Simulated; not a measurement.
# Hg15Y4, a composed functional: a self-consistent calculation at fixed positions

Program: an electronic-structure code (development build), plane waves with its own PAW datasets. The system is an isolated atom, molecule or cluster in a periodic box.

## Input

Lengths are in Å, energies in eV and positions fractional. Keys for the starting density, mixing and convergence are left out.

```yaml
crystal:
  lattice:
    - [18.456799, 0.0, 0.0]
    - [0.0, 17.953031, 0.0]
    - [0.0, 0.0, 17.978198]
  atoms:
    - { symbol: Hg, position: [0.535575617, 0.265790542, 0.405710868] }
    - { symbol: Hg, position: [0.520898066, 0.3328338, 0.564936305] }
    - { symbol: Hg, position: [0.510235525, 0.413176092, 0.734581539] }
    - { symbol: Hg, position: [0.629105372, 0.474703793, 0.612318041] }
    - { symbol: Hg, position: [0.386515298, 0.438913163, 0.622131726] }
    - { symbol: Hg, position: [0.741464068, 0.541334501, 0.494754211] }
    - { symbol: "Y", position: [0.639103589, 0.408938451, 0.451699278] }
    - { symbol: Hg, position: [0.516077637, 0.434676412, 0.33433754] }
    - { symbol: Hg, position: [0.508248811, 0.505571317, 0.493343757] }
    - { symbol: Hg, position: [0.620890803, 0.562543717, 0.382419583] }
    - { symbol: "Y", position: [0.399213895, 0.368404281, 0.44842285] }
    - { symbol: Hg, position: [0.258535932, 0.466819069, 0.493096078] }
    - { symbol: Hg, position: [0.376345114, 0.528051123, 0.381374725] }
    - { symbol: Hg, position: [0.490753964, 0.606003529, 0.265418461] }
    - { symbol: Hg, position: [0.49216972, 0.578160542, 0.663988464] }
    - { symbol: "Y", position: [0.603869285, 0.635286085, 0.545701937] }
    - { symbol: Hg, position: [0.476988695, 0.662402172, 0.419643045] }
    - { symbol: Hg, position: [0.474920068, 0.734209458, 0.590006118] }
    - { symbol: "Y", position: [0.363167835, 0.597672054, 0.544428749] }
kpoints:
  mp_grid: { grid: [1, 1, 1], shift: [0.0, 0.0, 0.0] }
magnetization:
  spin_polarized: false
scf:
  occupations: { method: fermi_dirac }
  lower_state_search: "off"
hamiltonian:
  pseudopotentials: { kind: paw }
  xc: { exchange: r2scan, correlation: pbesol }
basis:
  ecutwfc: 500
```

## Result

- Free energy: -223085.8806 eV per cell, -11741.3621 eV per atom (its zero depends on the PAW datasets)
- Energy extrapolated to zero smearing: -223085.4730 eV per cell
- Valence electrons: 344
- k-points at the start of the run: 1
- Spin: not polarised

Electrons near each atom are the smooth valence density's integral over a sphere (radii in Å: Hg 1.40, Y 1.40). The spheres may overlap, only waves up to 11 Å⁻¹ are summed, and the values aren't ionic charges.

| Atom | Electrons |
|---|---|
| Hg 1 | 18.53 |
| Hg 2 | 18.55 |
| Hg 3 | 18.50 |
| Hg 4 | 18.56 |
| Hg 5 | 18.54 |
| Hg 6 | 18.56 |
| Y 7 | 8.76 |
| Hg 8 | 18.57 |
| Hg 9 | 18.70 |
| Hg 10 | 18.59 |
| Y 11 | 8.71 |
| Hg 12 | 18.54 |
| Hg 13 | 18.57 |
| Hg 14 | 18.51 |
| Hg 15 | 18.56 |
| Y 16 | 8.75 |
| Hg 17 | 18.56 |
| Hg 18 | 18.54 |
| Y 19 | 8.71 |

Long-wave Fourier components of the smooth valence density, as its integral over the cell times exp(-iG·r), in electrons:

| h k l | d, Å | Re | Im |
|---|---|---|---|
| 1 0 0 | 18.457 | -266 | 4.62 |
| 0 0 1 | 17.978 | -250 | -5.39 |
| 0 1 0 | 17.953 | -257 | 5.80 |
| 1 0 1 | 12.878 | 183 | -0.77 |
| 1 0 -1 | 12.878 | 180 | -7.49 |
| 1 1 0 | 12.869 | 187 | -7.74 |
| 1 -1 0 | 12.869 | 188 | 1.37 |
| 0 1 1 | 12.704 | 191 | 0.43 |
| 0 1 -1 | 12.704 | 176 | -6.41 |
| 1 1 1 | 10.464 | -124 | 1.99 |
| 1 1 -1 | 10.464 | -115 | 7.33 |
| 1 -1 1 | 10.464 | -117 | 0.38 |
| 1 -1 -1 | 10.464 | -131 | 1.72 |
| 2 0 0 | 9.228 | 133 | -6.21 |

This state isn't known to be the ground state.
